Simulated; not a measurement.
# Mn2Sb2, PBEsol +U: a self-consistent calculation at fixed positions

Program: an electronic-structure code (development build), plane waves with its own PAW datasets. The cell is a known structure type with other elements put in, at an estimated volume. It was generated, and needn't be a real material.

## Input

Lengths are in Å, energies in eV and positions fractional. Keys for the starting density, mixing and convergence are left out.

```yaml
crystal:
  lattice:
    - [5.51079441, 2.7553972, 2.7553972]
    - [2.7553972, 5.51079441, 2.7553972]
    - [2.7553972, 2.7553972, 5.51079441]
  atoms:
    - { symbol: Mn, position: [0.0, 0.0, 0.0], spin: 4.0 }
    - { symbol: Mn, position: [0.5, 0.5, 0.5], spin: 4.0 }
    - { symbol: Sb, position: [0.25, 0.25, 0.25] }
    - { symbol: Sb, position: [0.75, 0.75, 0.75] }
kpoints:
  mp_grid: { grid: [5, 5, 5], shift: [0.5, 0.5, 0.5] }
magnetization:
  spin_polarized: true
scf:
  occupations: { method: fermi_dirac }
hamiltonian:
  pseudopotentials: { kind: paw }
  xc: pbesol
  hubbard:
    projectors: all-electron-ortho-atomic
    sites: [{ species: Mn, l: d, u_eff: 4.65 }]
basis:
  ecutwfc: 420
```

## Result

- Free energy: -20549.4817 eV per cell, -5137.3704 eV per atom (its zero depends on the PAW datasets)
- Energy extrapolated to zero smearing: -20549.4568 eV per cell
- Valence electrons: 60
- k-points at the start of the run: 19
- Spin: collinear
- Total spin moment of the cell: about 8.3 μB

Electrons near each atom are the smooth valence density's integral over a sphere (radii in Å: Mn 1.40, Sb 1.40). The spheres may overlap, only waves up to 11 Å⁻¹ are summed, and the values aren't ionic charges. The spin moments are the program's own, from other spheres that don't overlap.

| Atom | Electrons | Spin moment, μB |
|---|---|---|
| Mn 1 | 14.13 | 4.27 |
| Mn 2 | 14.13 | 4.27 |
| Sb 3 | 13.31 | -0.19 |
| Sb 4 | 13.31 | -0.19 |

Long-wave Fourier components of the smooth valence density, as its integral over the cell times exp(-iG·r), in electrons:

| h k l | d, Å | Re | Im |
|---|---|---|---|
| 1 1 0 | 3.182 | 2.64 | 0.00 |
| 0 1 1 | 3.182 | 2.64 | 0.00 |
| 1 0 1 | 3.182 | 2.64 | 0.00 |
| 2 2 2 | 3.182 | 2.65 | 0.00 |
| 1 1 2 | 2.755 | 36.0 | 0.00 |
| 1 2 1 | 2.755 | 36.0 | 0.00 |
| 2 1 1 | 2.755 | 36.0 | 0.00 |
| 0 1 -1 | 1.948 | 25.9 | 0.00 |
| 1 0 -1 | 1.948 | 25.9 | 0.00 |
| 1 -1 0 | 1.948 | 25.9 | 0.00 |
| 2 3 3 | 1.948 | 25.9 | 0.00 |
| 3 2 3 | 1.948 | 25.9 | 0.00 |
| 3 3 2 | 1.948 | 25.9 | 0.00 |
| 0 0 2 | 1.662 | 3.10 | 0.00 |

This state isn't known to be the ground state.
